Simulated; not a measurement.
# Li4Ga4S8, a composed functional: a self-consistent calculation at fixed positions

Program: an electronic-structure code (development build), plane waves with its own PAW datasets. The cell is a slab in vacuum. It was generated, and needn't be a real material.

## Input

Lengths are in Å, energies in eV and positions fractional. Keys for the starting density, mixing and convergence are left out.

```yaml
crystal:
  lattice:
    - [8.175868, 0.0, 0.0]
    - [0.195489, 6.390476, 0.0]
    - [0.0, 0.0, 21.49312379]
  atoms:
    - { symbol: Li, position: [0.122766, 0.1147, 0.54780582] }
    - { symbol: Li, position: [0.81197, 0.61742, 0.59478117] }
    - { symbol: Li, position: [0.62343, 0.611652, 0.45499675] }
    - { symbol: Li, position: [0.329979, 0.111195, 0.39547532] }
    - { symbol: Ga, position: [0.094943, 0.637618, 0.45028793] }
    - { symbol: Ga, position: [0.884074, 0.10146, 0.4087115] }
    - { symbol: Ga, position: [0.605878, 0.093551, 0.56091632] }
    - { symbol: Ga, position: [0.30469, 0.60673, 0.59792917] }
    - { symbol: S, position: [0.631956, 0.061965, 0.45319284] }
    - { symbol: S, position: [0.360784, 0.477596, 0.40366252] }
    - { symbol: S, position: [0.136507, 0.511635, 0.55211954] }
    - { symbol: S, position: [0.832371, 0.00426, 0.60452468] }
    - { symbol: S, position: [0.091542, 0.994267, 0.45372416] }
    - { symbol: S, position: [0.860883, 0.463001, 0.40527226] }
    - { symbol: S, position: [0.557922, 0.477437, 0.56523607] }
    - { symbol: S, position: [0.335263, 0.976265, 0.58972541] }
kpoints:
  mp_grid: { grid: [3, 3, 1], shift: [0.0, 0.0, 0.0] }
magnetization:
  spin_polarized: false
scf:
  occupations: { method: fermi_dirac, width: 0.0422 }
  lower_state_search: "off"
hamiltonian:
  pseudopotentials: { kind: paw }
  xc: { exchange: r2scan, correlation: pbe }
efield:
  axis: 3
  dipole_correction: true
basis:
  ecutwfc: 500
```

## Result

- Free energy: -23236.4992 eV per cell, -1452.2812 eV per atom (its zero depends on the PAW datasets)
- Energy extrapolated to zero smearing: -23236.4990 eV per cell
- Valence electrons: 112
- k-points at the start of the run: 5
- Spin: not polarised

Electrons near each atom are the smooth valence density's integral over a sphere (radii in Å: Li 1.40, Ga 1.40, S 1.32). The spheres may overlap, only waves up to 11 Å⁻¹ are summed, and the values aren't ionic charges.

| Atom | Electrons |
|---|---|
| Li 1 | 3.15 |
| Li 2 | 2.54 |
| Li 3 | 2.59 |
| Li 4 | 2.57 |
| Ga 5 | 11.93 |
| Ga 6 | 12.25 |
| Ga 7 | 12.13 |
| Ga 8 | 12.65 |
| S 9 | 5.36 |
| S 10 | 5.22 |
| S 11 | 5.89 |
| S 12 | 5.39 |
| S 13 | 5.61 |
| S 14 | 5.32 |
| S 15 | 5.37 |
| S 16 | 5.36 |

Long-wave Fourier components of the smooth valence density, as its integral over the cell times exp(-iG·r), in electrons:

| h k l | d, Å | Re | Im |
|---|---|---|---|
| 0 0 1 | 21.493 | -97.7 | 2.17 |
| 0 0 2 | 10.747 | 60.7 | -3.12 |
| 1 0 0 | 8.172 | 4.19 | -3.54 |
| 1 0 1 | 7.638 | 0.60 | -9.02 |
| 1 0 -1 | 7.638 | -8.37 | 15.2 |
| 0 0 3 | 7.164 | -15.1 | 2.27 |
| 1 0 2 | 6.505 | -4.09 | 19.2 |
| 1 0 -2 | 6.505 | 10.3 | -23.2 |
| 0 1 0 | 6.391 | 2.06 | -0.70 |
| 0 1 1 | 6.125 | -7.36 | 0.62 |
| 0 1 -1 | 6.125 | 3.30 | 0.26 |
| 0 1 2 | 5.493 | 9.24 | 0.45 |
| 0 1 -2 | 5.493 | -5.46 | 0.07 |
| 1 0 3 | 5.387 | 4.80 | -24.4 |

This state isn't known to be the ground state.
